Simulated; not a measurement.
# SrVO3F, a composed functional: a self-consistent calculation at fixed positions

Program: an electronic-structure code (development build), plane waves with its own PAW datasets. The cell is a crystal's, with a point defect. It was generated, and needn't be a real material.

## Input

Lengths are in Å, energies in eV and positions fractional. Keys for the starting density, mixing and convergence are left out.

```yaml
crystal:
  lattice:
    - [3.969578, 0.122727, -0.061844]
    - [0.122727, 4.150155, -0.045831]
    - [-0.061844, -0.045831, 3.881442]
  atoms:
    - { symbol: Sr, position: [0.504997, 0.500779, 0.50175] }
    - { symbol: V, position: [0.996271, 0.997988, 0.001862], spin: 2.0 }
    - { symbol: O, position: [0.502705, 0.002368, 0.006796] }
    - { symbol: O, position: [0.000242, 0.498303, 0.997549] }
    - { symbol: O, position: [0.002294, 0.000762, 0.499643] }
    - { symbol: F, position: [0.74479, 0.006848, 0.614488] }
kpoints:
  mp_grid: { grid: [3, 3, 3], shift: [0, 0, 0] }
magnetization:
  spin_polarized: true
scf:
  occupations: { method: fermi_dirac }
hamiltonian:
  pseudopotentials: { kind: paw }
  xc:
    exchange: hjs_pbesol
    correlation: pbesol
    exx: { coeff: 0.212, omega: 0.225 }
total_charge: -1
basis:
  ecutwfc: 420
```

## Result

The hybrid ran on the mesh above. Its free energy and density were then corrected to a 5×4×5 mesh, by adding the change that a PBEsol run showed between the two meshes.

- Free energy: -8868.0215 eV per cell, -1478.0036 eV per atom (its zero depends on the PAW datasets)
- Valence electrons: 49
- k-points at the start of the run: 14
- Spin: collinear
- Total spin moment of the cell: about 3.0 μB

Electrons near each atom are the smooth valence density's integral over a sphere (radii in Å: Sr 1.40, V 1.40, O 0.95, F 0.96). The spheres may overlap, only waves up to 11 Å⁻¹ are summed, and the values aren't ionic charges. The spin moments are the program's own, from other spheres that don't overlap.

| Atom | Electrons | Spin moment, μB |
|---|---|---|
| Sr 1 | 8.19 | 0.01 |
| V 2 | 13.93 | 1.83 |
| O 3 | 5.85 | 0.05 |
| O 4 | 5.74 | 0.03 |
| O 5 | 6.80 | 0.02 |
| F 6 | 7.74 | 0.04 |

Long-wave Fourier components of the smooth valence density, as its integral over the cell times exp(-iG·r), in electrons:

| h k l | d, Å | Re | Im |
|---|---|---|---|
| 0 1 0 | 4.144 | 14.9 | -0.26 |
| 1 0 0 | 3.963 | 8.59 | 6.20 |
| 0 0 1 | 3.879 | 5.02 | 3.58 |
| 1 1 0 | 2.954 | 8.20 | 5.28 |
| 0 1 -1 | 2.863 | 4.37 | -2.75 |
| 1 0 -1 | 2.815 | 11.6 | -3.47 |
| 0 1 1 | 2.802 | 4.50 | 3.03 |
| 1 -1 0 | 2.782 | 7.26 | 4.94 |
| 1 0 1 | 2.731 | 4.75 | -3.53 |
| 1 1 -1 | 2.394 | -4.59 | -2.86 |
| 1 1 1 | 2.308 | -10.0 | -2.71 |
| 1 -1 -1 | 2.268 | -3.81 | -2.75 |
| 1 -1 1 | 2.253 | -9.43 | -3.17 |
| 0 2 0 | 2.072 | 22.1 | -0.27 |

This state isn't known to be the ground state.
